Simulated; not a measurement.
# Cu6Ga6Se12, revPBE: a self-consistent calculation at fixed positions

Program: an electronic-structure code (development build), plane waves with its own PAW datasets. The cell is a slab in vacuum. It was generated, and needn't be a real material.

## Input

Lengths are in Å, energies in eV and positions fractional. Keys for the starting density, mixing and convergence are left out.

```yaml
crystal:
  lattice:
    - [5.606431, 0.0, 0.0]
    - [0.014034, 5.638188, 0.0]
    - [0.0, 0.0, 25.565301]
  atoms:
    - { symbol: Cu, position: [0.070928, 0.058959, 0.030865] }
    - { symbol: Cu, position: [0.496682, 0.581145, 0.245678] }
    - { symbol: Cu, position: [0.997404, 0.075923, 0.472134] }
    - { symbol: Cu, position: [0.057609, 0.575103, 0.13557] }
    - { symbol: Cu, position: [0.507955, 0.08563, 0.360545] }
    - { symbol: Cu, position: [0.009964, 0.576507, 0.579506] }
    - { symbol: Ga, position: [0.549215, 0.548636, 0.027475] }
    - { symbol: Ga, position: [0.020459, 0.083479, 0.248069] }
    - { symbol: Ga, position: [0.513866, 0.571788, 0.464603] }
    - { symbol: Ga, position: [0.518244, 0.066738, 0.137185] }
    - { symbol: Ga, position: [0.015426, 0.60178, 0.362127] }
    - { symbol: Ga, position: [0.50652, 0.075337, 0.582385] }
    - { symbol: Se, position: [0.769638, 0.822993, 0.191139] }
    - { symbol: Se, position: [0.253797, 0.336084, 0.416138] }
    - { symbol: Se, position: [0.734445, 0.873906, 0.636656] }
    - { symbol: Se, position: [0.788961, 0.333083, 0.086144] }
    - { symbol: Se, position: [0.269469, 0.825612, 0.301737] }
    - { symbol: Se, position: [0.752784, 0.312872, 0.52355] }
    - { symbol: Se, position: [0.294455, 0.302357, 0.192865] }
    - { symbol: Se, position: [0.77682, 0.820184, 0.417264] }
    - { symbol: Se, position: [0.228019, 0.348971, 0.632774] }
    - { symbol: Se, position: [0.308599, 0.811161, 0.084285] }
    - { symbol: Se, position: [0.773301, 0.304318, 0.302356] }
    - { symbol: Se, position: [0.223885, 0.827199, 0.525856] }
kpoints:
  mp_grid: { grid: [3, 3, 1], shift: [0.0, 0.0, 0.0] }
magnetization:
  spin_polarized: false
scf:
  occupations: { method: fermi_dirac }
  lower_state_search: "off"
hamiltonian:
  pseudopotentials: { kind: paw }
  xc: revpbe
basis:
  ecutwfc: 420
```

## Result

- Free energy: -128181.6397 eV per cell, -5340.9017 eV per atom (its zero depends on the PAW datasets)
- Energy extrapolated to zero smearing: -128181.5124 eV per cell
- Valence electrons: 384
- k-points at the start of the run: 5
- Spin: not polarised

Electrons near each atom are the smooth valence density's integral over a sphere (radii in Å: Cu 1.40, Ga 1.40, Se 1.40). The spheres may overlap, only waves up to 11 Å⁻¹ are summed, and the values aren't ionic charges.

| Atom | Electrons |
|---|---|
| Cu 1 | 18.15 |
| Cu 2 | 18.54 |
| Cu 3 | 18.67 |
| Cu 4 | 18.55 |
| Cu 5 | 18.43 |
| Cu 6 | 18.59 |
| Ga 7 | 11.88 |
| Ga 8 | 12.13 |
| Ga 9 | 12.08 |
| Ga 10 | 12.27 |
| Ga 11 | 12.09 |
| Ga 12 | 12.18 |
| Se 13 | 15.13 |
| Se 14 | 15.16 |
| Se 15 | 14.96 |
| Se 16 | 15.16 |
| Se 17 | 15.14 |
| Se 18 | 15.15 |
| Se 19 | 15.21 |
| Se 20 | 15.22 |
| Se 21 | 14.90 |
| Se 22 | 15.25 |
| Se 23 | 15.11 |
| Se 24 | 15.10 |

Long-wave Fourier components of the smooth valence density, as its integral over the cell times exp(-iG·r), in electrons:

| h k l | d, Å | Re | Im |
|---|---|---|---|
| 0 0 1 | 25.565 | -78.3 | -140 |
| 0 0 2 | 12.783 | 41.8 | -70.3 |
| 0 0 3 | 8.522 | -7.11 | -2.82 |
| 0 0 4 | 6.391 | -20.9 | -33.4 |
| 0 1 0 | 5.638 | 3.82 | -1.01 |
| 1 0 0 | 5.606 | 11.2 | -9.26 |
| 0 1 1 | 5.506 | -3.92 | 4.08 |
| 0 1 -1 | 5.506 | -6.47 | 2.87 |
| 1 0 1 | 5.476 | -12.4 | 3.50 |
| 1 0 -1 | 5.476 | -1.49 | -17.3 |
| 0 1 2 | 5.159 | 14.5 | 7.08 |
| 0 1 -2 | 5.159 | 1.46 | -17.3 |
| 1 0 2 | 5.134 | 18.5 | -13.8 |
| 1 0 -2 | 5.134 | 31.0 | 12.1 |

This state isn't known to be the ground state.
